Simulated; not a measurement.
# H2Sn2Ga2Ca2, PBE with spin-orbit coupling: a self-consistent calculation at fixed positions

Program: an electronic-structure code (development build), plane waves with its own PAW datasets. The cell is strained, with displaced atoms. It was generated, and needn't be a real material.

## Input

Lengths are in Å, energies in eV and positions fractional. Keys for the starting density, mixing and convergence are left out.

```yaml
crystal:
  lattice:
    - [6.660371, 3.891896, -0.012812]
    - [-2.222698, 3.896355, 0.008649]
    - [-0.012156, 0.004295, 4.97499]
  atoms:
    - { symbol: H, position: [0.330315, 0.968521, 0.998228] }
    - { symbol: H, position: [0.843058, 0.556372, 0.984887] }
    - { symbol: Sn, position: [0.163632, 0.501867, 0.446179] }
    - { symbol: Sn, position: [0.666751, 0.988404, 0.481621] }
    - { symbol: Ga, position: [0.32789, 0.00307, 0.593881] }
    - { symbol: Ga, position: [0.845682, 0.494773, 0.627791] }
    - { symbol: Ca, position: [0.993156, 0.005626, 0.952507] }
    - { symbol: Ca, position: [0.488516, 0.494047, 0.961358] }
kpoints:
  mp_grid: { grid: [3, 4, 4], shift: [0.0, 0.5, 0.0] }
magnetization:
  noncollinear: true
  spin_orbit: true
scf:
  occupations: { method: fermi_dirac }
hamiltonian:
  pseudopotentials: { kind: paw_fr }
  xc: pbe
basis:
  ecutwfc: 420
```

## Result

- Free energy: -23287.0381 eV per cell, -2910.8798 eV per atom (its zero depends on the PAW datasets)
- Energy extrapolated to zero smearing: -23287.0341 eV per cell
- Valence electrons: 76
- k-points at the start of the run: 24
- Spin: spinor wavefunctions, with every site's spin moment under 0.01 μB

Electrons near each atom are the smooth valence density's integral over a sphere (radii in Å: H 0.66, Sn 1.40, Ga 1.40, Ca 1.40). The spheres may overlap, only waves up to 11 Å⁻¹ are summed, and the values aren't ionic charges.

| Atom | Electrons |
|---|---|
| H 1 | 0.60 |
| H 2 | 0.63 |
| Sn 3 | 12.36 |
| Sn 4 | 12.30 |
| Ga 5 | 12.07 |
| Ga 6 | 12.17 |
| Ca 7 | 8.40 |
| Ca 8 | 8.35 |

Long-wave Fourier components of the smooth valence density, as its integral over the cell times exp(-iG·r), in electrons:

| h k l | d, Å | Re | Im |
|---|---|---|---|
| 1 0 0 | 7.714 | 1.46 | -0.86 |
| 0 0 1 | 4.975 | -22.2 | 13.4 |
| 0 1 0 | 4.486 | 0.05 | 0.29 |
| 1 0 -1 | 4.187 | 3.04 | 0.10 |
| 1 0 1 | 4.174 | -2.96 | 1.67 |
| 1 1 0 | 3.895 | -8.78 | -1.30 |
| 1 -1 0 | 3.860 | -7.72 | -0.73 |
| 2 0 0 | 3.857 | -6.57 | 3.75 |
| 0 1 1 | 3.338 | -1.23 | 0.28 |
| 0 1 -1 | 3.325 | -2.27 | -0.99 |
| 1 1 1 | 3.070 | 39.0 | -3.07 |
| 1 1 -1 | 3.064 | 12.6 | -0.91 |
| 1 -1 -1 | 3.057 | 12.1 | -1.47 |
| 2 0 -1 | 3.053 | 38.5 | 4.69 |

This state isn't known to be the ground state.
